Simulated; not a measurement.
# O8Cd2Mo2, a composed functional: a self-consistent calculation at fixed positions

Program: an electronic-structure code (development build), plane waves with its own PAW datasets. The cell is a slab in vacuum. It was generated, and needn't be a real material.

## Input

Lengths are in Å, energies in eV and positions fractional. Keys for the starting density, mixing and convergence are left out.

```yaml
crystal:
  lattice:
    - [5.115145, 0.0, 0.0]
    - [-2.70861, -6.181288, 0.0]
    - [0.0, 0.0, 12.927893]
  atoms:
    - { symbol: O, position: [0.20705, 0.152427, 0.325386] }
    - { symbol: O, position: [0.478698, 0.555213, 0.286362] }
    - { symbol: O, position: [0.836696, 0.954517, 0.140224] }
    - { symbol: O, position: [0.901622, 0.327548, 0.0311] }
    - { symbol: O, position: [0.233721, 0.838264, 0.170065] }
    - { symbol: O, position: [0.91477, 0.390508, 0.216362] }
    - { symbol: O, position: [0.665037, 0.012411, 0.362383] }
    - { symbol: O, position: [0.354692, 0.288714, 0.100014] }
    - { symbol: Cd, position: [0.478312, 0.028021, 0.01854] }
    - { symbol: Cd, position: [0.779668, 0.585147, 0.111593] }
    - { symbol: Mo, position: [0.07836, 0.168259, 0.208653] }
    - { symbol: Mo, position: [0.383697, 0.761371, 0.298385] }
kpoints:
  mp_grid: { grid: [4, 3, 1], shift: [0.0, 0.5, 0.0] }
magnetization:
  spin_polarized: false
scf:
  occupations: { method: fermi_dirac }
  lower_state_search: "off"
hamiltonian:
  pseudopotentials: { kind: paw }
  xc: { exchange: r2scan, correlation: pbesol }
basis:
  ecutwfc: 500
```

## Result

- Free energy: -31052.9596 eV per cell, -2587.7466 eV per atom (its zero depends on the PAW datasets)
- Energy extrapolated to zero smearing: -31052.8690 eV per cell
- Valence electrons: 116
- k-points at the start of the run: 7
- Spin: not polarised

Electrons near each atom are the smooth valence density's integral over a sphere (radii in Å: O 0.95, Cd 1.40, Mo 1.40). The spheres may overlap, only waves up to 11 Å⁻¹ are summed, and the values aren't ionic charges.

| Atom | Electrons |
|---|---|
| O 1 | 5.81 |
| O 2 | 5.81 |
| O 3 | 5.82 |
| O 4 | 5.41 |
| O 5 | 5.63 |
| O 6 | 5.60 |
| O 7 | 5.53 |
| O 8 | 5.66 |
| Cd 9 | 18.43 |
| Cd 10 | 18.55 |
| Mo 11 | 14.05 |
| Mo 12 | 13.34 |

Long-wave Fourier components of the smooth valence density, as its integral over the cell times exp(-iG·r), in electrons:

| h k l | d, Å | Re | Im |
|---|---|---|---|
| 0 0 1 | 12.928 | 44.1 | -76.4 |
| 0 0 2 | 6.464 | -11.0 | -28.8 |
| 0 1 0 | 6.181 | 12.2 | -4.05 |
| 0 1 1 | 5.577 | 4.48 | -8.66 |
| 0 1 -1 | 5.577 | 1.17 | -5.27 |
| 1 -1 0 | 4.767 | -7.64 | -1.33 |
| 1 0 0 | 4.685 | -9.34 | 2.06 |
| 1 -1 1 | 4.472 | -4.24 | -24.2 |
| 1 -1 -1 | 4.472 | -15.1 | -12.4 |
| 0 1 2 | 4.467 | 6.74 | 3.12 |
| 0 1 -2 | 4.467 | 10.8 | -16.9 |
| 1 0 1 | 4.405 | -5.05 | 9.22 |
| 1 0 -1 | 4.405 | 0.83 | 12.2 |
| 0 0 3 | 4.309 | 10.5 | -10.2 |

This state isn't known to be the ground state.
